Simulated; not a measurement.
# YbGe2Al2, PBE: a self-consistent calculation at fixed positions

Program: an electronic-structure code (development build), plane waves with its own PAW datasets. The cell is a known structure type with other elements put in, at an estimated volume. It was generated, and needn't be a real material.

## Input

Lengths are in Å, energies in eV and positions fractional. Keys for the starting density, mixing and convergence are left out.

```yaml
crystal:
  lattice:
    - [2.035279, 3.525205, 0.0]
    - [-2.035279, 3.525205, 0.0]
    - [0.0, 0.0, 7.07083]
  atoms:
    - { symbol: Yb, position: [0.0, 0.0, 0.0] }
    - { symbol: Ge, position: [0.33333, 0.33334, 0.2684] }
    - { symbol: Ge, position: [0.66667, 0.66666, 0.7316] }
    - { symbol: Al, position: [0.33333, 0.33334, 0.6383] }
    - { symbol: Al, position: [0.66667, 0.66666, 0.3617] }
kpoints:
  mp_grid: { grid: [5, 5, 3], shift: [0.0, 0.0, 0.5] }
magnetization:
  spin_polarized: false
scf:
  occupations: { method: fermi_dirac }
  lower_state_search: "off"
hamiltonian:
  pseudopotentials: { kind: paw }
  xc: pbe
basis:
  ecutwfc: 420
```

## Result

- Free energy: -23461.7801 eV per cell, -4692.3560 eV per atom (its zero depends on the PAW datasets)
- Energy extrapolated to zero smearing: -23461.7235 eV per cell
- Valence electrons: 58
- k-points at the start of the run: 12
- Spin: not polarised

Electrons near each atom are the smooth valence density's integral over a sphere (radii in Å: Yb 1.40, Ge 1.40, Al 1.40). The spheres may overlap, only waves up to 11 Å⁻¹ are summed, and the values aren't ionic charges.

| Atom | Electrons |
|---|---|
| Yb 1 | 22.02 |
| Ge 2 | 13.32 |
| Ge 3 | 13.32 |
| Al 4 | 2.25 |
| Al 5 | 2.25 |

Long-wave Fourier components of the smooth valence density, as its integral over the cell times exp(-iG·r), in electrons:

| h k l | d, Å | Re | Im |
|---|---|---|---|
| 0 0 1 | 7.071 | 16.1 | 0.00 |
| 0 0 2 | 3.535 | -3.12 | 0.00 |
| 0 1 0 | 3.525 | 6.41 | 0.00 |
| 1 0 0 | 3.525 | 6.41 | 0.00 |
| 1 1 0 | 3.525 | 6.41 | 0.00 |
| 0 1 1 | 3.155 | 2.00 | 0.00 |
| 0 1 -1 | 3.155 | 34.9 | 0.00 |
| 1 0 1 | 3.155 | 2.00 | 0.00 |
| 1 0 -1 | 3.155 | 34.9 | 0.00 |
| 1 1 1 | 3.155 | 34.9 | 0.00 |
| 1 1 -1 | 3.155 | 2.00 | 0.00 |
| 0 1 2 | 2.496 | 26.2 | 0.00 |
| 0 1 -2 | 2.496 | 19.8 | 0.00 |
| 1 0 2 | 2.496 | 26.2 | 0.00 |

This state isn't known to be the ground state.
